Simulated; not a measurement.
# NaFeZr2F11, r2SCAN: a self-consistent calculation at fixed positions

Program: an electronic-structure code (development build), plane waves with its own PAW datasets. The cell is strained, with displaced atoms. It was generated, and needn't be a real material.

## Input

Lengths are in Å, energies in eV and positions fractional. Keys for the starting density, mixing and convergence are left out.

```yaml
crystal:
  lattice:
    - [4.467004, 3.368478, -0.03248]
    - [4.401893, -3.280817, -0.090265]
    - [3.445756, -0.026569, -7.007226]
  atoms:
    - { symbol: Na, position: [0.007637, 0.029934, 0.975556] }
    - { symbol: Fe, position: [0.995169, 0.985928, 0.487406] }
    - { symbol: Zr, position: [0.476886, 0.493826, 0.80791] }
    - { symbol: Zr, position: [0.536083, 0.540411, 0.201361] }
    - { symbol: F, position: [0.480907, 0.471503, 0.51835] }
    - { symbol: F, position: [0.335844, 0.659251, 0.026157] }
    - { symbol: F, position: [0.61128, 0.3335, 0.011718] }
    - { symbol: F, position: [0.289933, 0.250751, 0.342741] }
    - { symbol: F, position: [0.697146, 0.819541, 0.626179] }
    - { symbol: F, position: [0.267776, 0.236163, 0.90449] }
    - { symbol: F, position: [0.760531, 0.796086, 0.071054] }
    - { symbol: F, position: [0.20275, 0.789458, 0.719088] }
    - { symbol: F, position: [0.194452, 0.767089, 0.309355] }
    - { symbol: F, position: [0.757489, 0.136093, 0.319782] }
    - { symbol: F, position: [0.826219, 0.192221, 0.681255] }
kpoints:
  mp_grid: { grid: [4, 4, 3], shift: [0.5, 0.0, 0.5] }
magnetization:
  spin_polarized: false
scf:
  occupations: { method: fermi_dirac }
  lower_state_search: "off"
hamiltonian:
  pseudopotentials: { kind: paw }
  xc: r2scan
basis:
  ecutwfc: 500
```

## Result

- Free energy: -23286.8615 eV per cell, -1552.4574 eV per atom (its zero depends on the PAW datasets)
- Energy extrapolated to zero smearing: -23286.8612 eV per cell
- Valence electrons: 126
- k-points at the start of the run: 24
- Spin: not polarised

Electrons near each atom are the smooth valence density's integral over a sphere (radii in Å: Na 1.40, Fe 1.40, Zr 1.40, F 0.96). The spheres may overlap, only waves up to 11 Å⁻¹ are summed, and the values aren't ionic charges.

| Atom | Electrons |
|---|---|
| Na 1 | 8.88 |
| Fe 2 | 15.58 |
| Zr 3 | 10.75 |
| Zr 4 | 10.50 |
| F 5 | 6.73 |
| F 6 | 6.91 |
| F 7 | 6.94 |
| F 8 | 6.74 |
| F 9 | 6.75 |
| F 10 | 6.85 |
| F 11 | 6.82 |
| F 12 | 6.76 |
| F 13 | 6.77 |
| F 14 | 6.73 |
| F 15 | 6.72 |

Long-wave Fourier components of the smooth valence density, as its integral over the cell times exp(-iG·r), in electrons:

| h k l | d, Å | Re | Im |
|---|---|---|---|
| 0 0 1 | 6.958 | 0.04 | -0.46 |
| 1 0 0 | 5.152 | -6.88 | -1.70 |
| 0 1 0 | 5.024 | 5.41 | 1.08 |
| 1 0 1 | 4.846 | -13.2 | -1.50 |
| 0 1 1 | 4.823 | -13.9 | 0.40 |
| 1 1 1 | 4.398 | -3.20 | -3.34 |
| 1 1 0 | 3.951 | 50.3 | 11.4 |
| 1 0 -1 | 3.674 | -11.8 | -4.71 |
| 0 1 -1 | 3.591 | -13.3 | -1.00 |
| 1 1 2 | 3.521 | 0.37 | 3.98 |
| 0 0 2 | 3.479 | 11.4 | 2.79 |
| 0 1 2 | 3.377 | 32.2 | 1.77 |
| 1 0 2 | 3.356 | 33.0 | 8.48 |
| 1 -1 0 | 3.324 | 36.7 | 5.91 |

This state isn't known to be the ground state.
